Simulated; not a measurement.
# SrPdSn3, PBE: a self-consistent calculation at fixed positions

Program: an electronic-structure code (development build), plane waves with its own PAW datasets. The cell matches entry 1523463 of the Crystallography Open Database, at 0.971 times its volume per atom.

## Input

Lengths are in Å, energies in eV and positions fractional. Keys for the starting density, mixing and convergence are left out.

```yaml
crystal:
  lattice:
    - [0.0, 4.742722, 0.0]
    - [4.742722, 0.0, 0.0]
    - [2.371361, 2.371361, -5.559579]
  atoms:
    - { symbol: Sr, position: [0.0, 0.0, 0.0] }
    - { symbol: Pd, position: [0.642, 0.642, 0.716] }
    - { symbol: Sn, position: [0.745, 0.245, 0.51] }
    - { symbol: Sn, position: [0.245, 0.745, 0.51] }
    - { symbol: Sn, position: [0.409, 0.409, 0.182] }
kpoints:
  mp_grid: { grid: [4, 4, 3], shift: [0.0, 0.0, 0.0] }
magnetization:
  spin_polarized: false
scf:
  occupations: { method: fermi_dirac }
  lower_state_search: "off"
hamiltonian:
  pseudopotentials: { kind: paw }
  xc: pbe
basis:
  ecutwfc: 420
```

## Result

- Free energy: -28592.5355 eV per cell, -5718.5071 eV per atom (its zero depends on the PAW datasets)
- Energy extrapolated to zero smearing: -28592.5171 eV per cell
- Valence electrons: 70
- k-points at the start of the run: 17
- Spin: not polarised

Electrons near each atom are the smooth valence density's integral over a sphere (radii in Å: Sr 1.40, Pd 1.40, Sn 1.40). The spheres may overlap, only waves up to 11 Å⁻¹ are summed, and the values aren't ionic charges.

| Atom | Electrons |
|---|---|
| Sr 1 | 8.02 |
| Pd 2 | 17.50 |
| Sn 3 | 12.34 |
| Sn 4 | 12.34 |
| Sn 5 | 12.37 |

Long-wave Fourier components of the smooth valence density, as its integral over the cell times exp(-iG·r), in electrons:

| h k l | d, Å | Re | Im |
|---|---|---|---|
| 0 0 1 | 5.560 | -14.2 | 6.25 |
| 0 1 0 | 4.362 | -11.5 | 5.63 |
| 0 1 1 | 4.362 | -11.5 | -5.64 |
| 1 0 0 | 4.362 | -11.5 | 5.63 |
| 1 0 1 | 4.362 | -11.5 | -5.64 |
| 1 1 1 | 3.354 | 8.85 | 0.00 |
| 1 -1 0 | 3.354 | 8.85 | 0.00 |
| 0 1 2 | 2.920 | 15.8 | 2.78 |
| 0 1 -1 | 2.920 | 15.8 | -2.78 |
| 1 0 2 | 2.920 | 15.8 | 2.78 |
| 1 0 -1 | 2.920 | 15.8 | -2.78 |
| 1 1 0 | 2.872 | 20.8 | -2.87 |
| 1 1 2 | 2.872 | 20.8 | 2.87 |
| 1 -1 1 | 2.872 | 20.8 | 2.87 |

This state isn't known to be the ground state.
